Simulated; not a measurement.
# Rb2O6N2, r2SCAN: a self-consistent calculation at fixed positions

Program: an electronic-structure code (development build), plane waves with its own PAW datasets. The cell is strained, with displaced atoms. It was generated, and needn't be a real material.

## Input

Lengths are in Å, energies in eV and positions fractional. Keys for the starting density, mixing and convergence are left out.

```yaml
crystal:
  lattice:
    - [5.584168, 0.020971, 0.002568]
    - [0.019172, 5.270846, 0.004263]
    - [0.002174, 0.003948, 4.745301]
  atoms:
    - { symbol: Rb, position: [0.995984, 0.499578, 0.599315] }
    - { symbol: Rb, position: [0.503738, 0.000511, 0.399014] }
    - { symbol: O, position: [0.000132, 0.996254, 0.262153] }
    - { symbol: O, position: [0.497072, 0.506569, 0.738236] }
    - { symbol: O, position: [0.189893, 0.995057, 0.870368] }
    - { symbol: O, position: [0.808145, 0.00365, 0.875815] }
    - { symbol: O, position: [0.688021, 0.496291, 0.125123] }
    - { symbol: O, position: [0.318425, 0.496536, 0.132078] }
    - { symbol: "N", position: [0.998758, 0.011559, 0.99459] }
    - { symbol: "N", position: [0.498052, 0.499298, 0.994872] }
kpoints:
  mp_grid: { grid: [3, 4, 4], shift: [0.0, 0.0, 0.5] }
magnetization:
  spin_polarized: false
scf:
  occupations: { method: gaussian, width: 0.039 }
  lower_state_search: "off"
hamiltonian:
  pseudopotentials: { kind: paw }
  xc: r2scan
basis:
  ecutwfc: 500
```

## Result

- Free energy: -10731.5589 eV per cell, -1073.1559 eV per atom (its zero depends on the PAW datasets)
- Energy extrapolated to zero smearing: -10731.5589 eV per cell
- Valence electrons: 64
- k-points at the start of the run: 24
- Spin: not polarised

Electrons near each atom are the smooth valence density's integral over a sphere (radii in Å: Rb 1.40, O 0.95, N 1.02). The spheres may overlap, only waves up to 11 Å⁻¹ are summed, and the values aren't ionic charges.

| Atom | Electrons |
|---|---|
| Rb 1 | 7.48 |
| Rb 2 | 7.48 |
| O 3 | 5.98 |
| O 4 | 6.10 |
| O 5 | 6.08 |
| O 6 | 6.12 |
| O 7 | 6.08 |
| O 8 | 6.15 |
| N 9 | 6.98 |
| N 10 | 7.21 |

Long-wave Fourier components of the smooth valence density, as the integral over the cell of the density times exp(-iG·r), in electrons:

| h k l | d, Å | Re | Im |
|---|---|---|---|
| 1 0 0 | 5.584 | -0.38 | 0.33 |
| 0 1 0 | 5.271 | -0.02 | -0.20 |
| 0 0 1 | 4.745 | 11.5 | 0.07 |
| 1 1 0 | 3.847 | 14.1 | -0.14 |
| 1 -1 0 | 3.819 | 13.5 | 0.28 |
| 1 0 1 | 3.618 | -0.13 | 1.75 |
| 1 0 -1 | 3.614 | -0.35 | -1.50 |
| 0 1 1 | 3.530 | -0.21 | -2.04 |
| 0 1 -1 | 3.524 | 0.32 | 1.29 |
| 1 1 1 | 2.991 | 17.0 | -0.01 |
| 1 1 -1 | 2.986 | 15.9 | -0.25 |
| 1 -1 -1 | 2.976 | 16.3 | 0.31 |
| 1 -1 1 | 2.974 | 15.9 | -0.09 |
| 2 0 0 | 2.792 | 9.07 | 0.41 |

This state isn't known to be the ground state.
